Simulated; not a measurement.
# O8Zn2Ag4Ge2, PBE: a self-consistent calculation at fixed positions

Program: an electronic-structure code (development build), plane waves with its own PAW datasets. The cell is strained, with displaced atoms. It was generated, and needn't be a real material.

## Input

Lengths are in Å, energies in eV and positions fractional. Keys for the starting density, mixing and convergence are left out.

```yaml
crystal:
  lattice:
    - [7.218318, 0.057206, 0.084665]
    - [0.045032, 5.596463, -0.021834]
    - [0.089266, -0.021219, 5.422927]
  atoms:
    - { symbol: O, position: [0.259709, 0.771634, 0.287536] }
    - { symbol: O, position: [0.754879, 0.233538, 0.81987] }
    - { symbol: Zn, position: [0.006245, 0.198967, 0.986553] }
    - { symbol: Zn, position: [0.530539, 0.763863, 0.538144] }
    - { symbol: O, position: [0.749872, 0.644105, 0.408325] }
    - { symbol: O, position: [0.270518, 0.352011, 0.891765] }
    - { symbol: O, position: [0.574654, 0.091679, 0.337087] }
    - { symbol: O, position: [0.019468, 0.927674, 0.945691] }
    - { symbol: Ag, position: [0.782017, 0.699956, 0.010512] }
    - { symbol: Ag, position: [0.218708, 0.299485, 0.521108] }
    - { symbol: Ge, position: [0.216616, 0.687669, 0.040166] }
    - { symbol: Ge, position: [0.766045, 0.311711, 0.534684] }
    - { symbol: O, position: [0.923085, 0.134796, 0.319139] }
    - { symbol: O, position: [0.428652, 0.829072, 0.803319] }
    - { symbol: Ag, position: [0.495204, 0.167609, 0.018566] }
    - { symbol: Ag, position: [0.008349, 0.791626, 0.521246] }
kpoints:
  mp_grid: { grid: [3, 3, 4], shift: [0.0, 0.0, 0.0] }
magnetization:
  spin_polarized: false
scf:
  occupations: { method: fermi_dirac }
  lower_state_search: "off"
hamiltonian:
  pseudopotentials: { kind: paw }
  xc: pbe
basis:
  ecutwfc: 420
```

## Result

- Free energy: -50114.2436 eV per cell, -3132.1402 eV per atom (its zero depends on the PAW datasets)
- Energy extrapolated to zero smearing: -50114.2047 eV per cell
- Valence electrons: 176
- k-points at the start of the run: 19
- Spin: not polarised

Electrons near each atom are the smooth valence density's integral over a sphere (radii in Å: O 0.95, Zn 1.40, Ag 1.40, Ge 1.40). The spheres may overlap, only waves up to 11 Å⁻¹ are summed, and the values aren't ionic charges.

| Atom | Electrons |
|---|---|
| O 1 | 6.00 |
| O 2 | 5.83 |
| Zn 3 | 13.01 |
| Zn 4 | 12.52 |
| O 5 | 5.68 |
| O 6 | 5.61 |
| O 7 | 5.61 |
| O 8 | 5.90 |
| Ag 9 | 17.98 |
| Ag 10 | 17.93 |
| Ge 11 | 14.74 |
| Ge 12 | 14.22 |
| O 13 | 5.64 |
| O 14 | 5.73 |
| Ag 15 | 18.44 |
| Ag 16 | 18.09 |

Long-wave Fourier components of the smooth valence density, as the integral over the cell of the density times exp(-iG·r), in electrons:

| h k l | d, Å | Re | Im |
|---|---|---|---|
| 1 0 0 | 7.215 | 10.6 | 2.53 |
| 0 1 0 | 5.596 | 8.04 | 2.19 |
| 0 0 1 | 5.421 | 2.83 | 1.76 |
| 1 1 0 | 4.457 | -5.21 | 9.03 |
| 1 0 1 | 4.394 | -6.33 | -2.59 |
| 1 -1 0 | 4.388 | -0.17 | -6.61 |
| 1 0 -1 | 4.277 | -7.08 | -1.27 |
| 0 1 -1 | 3.910 | 1.49 | 2.54 |
| 0 1 1 | 3.878 | 13.1 | -4.16 |
| 2 0 0 | 3.608 | -5.86 | -1.89 |
| 1 1 1 | 3.462 | 3.52 | 8.32 |
| 1 -1 1 | 3.451 | -8.13 | -2.01 |
| 1 1 -1 | 3.424 | -7.83 | 10.6 |
| 1 -1 -1 | 3.372 | 1.40 | -10.8 |

This state isn't known to be the ground state.
